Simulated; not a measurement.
# Ti2Tm2Ge2, r2SCAN: a self-consistent calculation at fixed positions

Program: an electronic-structure code (development build), plane waves with its own PAW datasets. The cell is a known structure type with other elements put in, then strained and with its atoms displaced. It was generated, and needn't be a real material.

## Input

Lengths are in Å, energies in eV and positions fractional. Keys for the starting density, mixing and convergence are left out.

```yaml
crystal:
  lattice:
    - [3.898563, -0.006959, 0.009869]
    - [-0.006959, 3.92383, 0.017479]
    - [0.018767, 0.033237, 7.45044]
  atoms:
    - { symbol: Ti, position: [0.769051, 0.198042, 0.995711] }
    - { symbol: Ti, position: [0.297783, 0.772002, 0.996339] }
    - { symbol: Tm, position: [0.271865, 0.212573, 0.659198] }
    - { symbol: Tm, position: [0.748001, 0.753283, 0.367435] }
    - { symbol: Ge, position: [0.283203, 0.211829, 0.301834] }
    - { symbol: Ge, position: [0.749001, 0.782785, 0.704073] }
kpoints:
  mp_grid: { grid: [5, 5, 3], shift: [0.5, 0.5, 0.0] }
magnetization:
  spin_polarized: false
scf:
  occupations: { method: fermi_dirac }
  lower_state_search: standard
hamiltonian:
  pseudopotentials: { kind: paw }
  xc: r2scan
basis:
  ecutwfc: 500
```

## Result

- Free energy: -39459.7871 eV per cell, -6576.6312 eV per atom (its zero depends on the PAW datasets)
- Energy extrapolated to zero smearing: -39459.4295 eV per cell
- Valence electrons: 98
- k-points at the start of the run: 38
- Spin: not polarised

Electrons near each atom are the smooth valence density's integral over a sphere (radii in Å: Ti 1.40, Tm 1.40, Ge 1.40). The spheres may overlap, only waves up to 11 Å⁻¹ are summed, and the values aren't ionic charges.

| Atom | Electrons |
|---|---|
| Ti 1 | 10.90 |
| Ti 2 | 10.89 |
| Tm 3 | 21.16 |
| Tm 4 | 21.09 |
| Ge 5 | 13.27 |
| Ge 6 | 13.43 |

Long-wave Fourier components of the smooth valence density, as its integral over the cell times exp(-iG·r), in electrons:

| h k l | d, Å | Re | Im |
|---|---|---|---|
| 0 0 1 | 7.450 | -11.9 | 2.86 |
| 0 1 0 | 3.924 | 13.6 | 0.96 |
| 1 0 0 | 3.898 | -6.65 | 0.74 |
| 0 0 2 | 3.725 | -9.90 | 3.04 |
| 0 1 1 | 3.485 | 6.95 | 1.08 |
| 1 0 1 | 3.461 | 7.59 | -1.59 |
| 0 1 -1 | 3.459 | -7.06 | -4.72 |
| 1 0 -1 | 3.447 | -6.21 | -1.91 |
| 1 -1 0 | 2.771 | 33.6 | -3.02 |
| 1 1 0 | 2.761 | -35.6 | -1.24 |
| 0 1 2 | 2.714 | -19.1 | 2.09 |
| 1 0 2 | 2.700 | -16.3 | 4.85 |
| 0 1 -2 | 2.689 | 15.6 | 6.76 |
| 1 0 -2 | 2.687 | 18.7 | 3.92 |

This state isn't known to be the ground state.
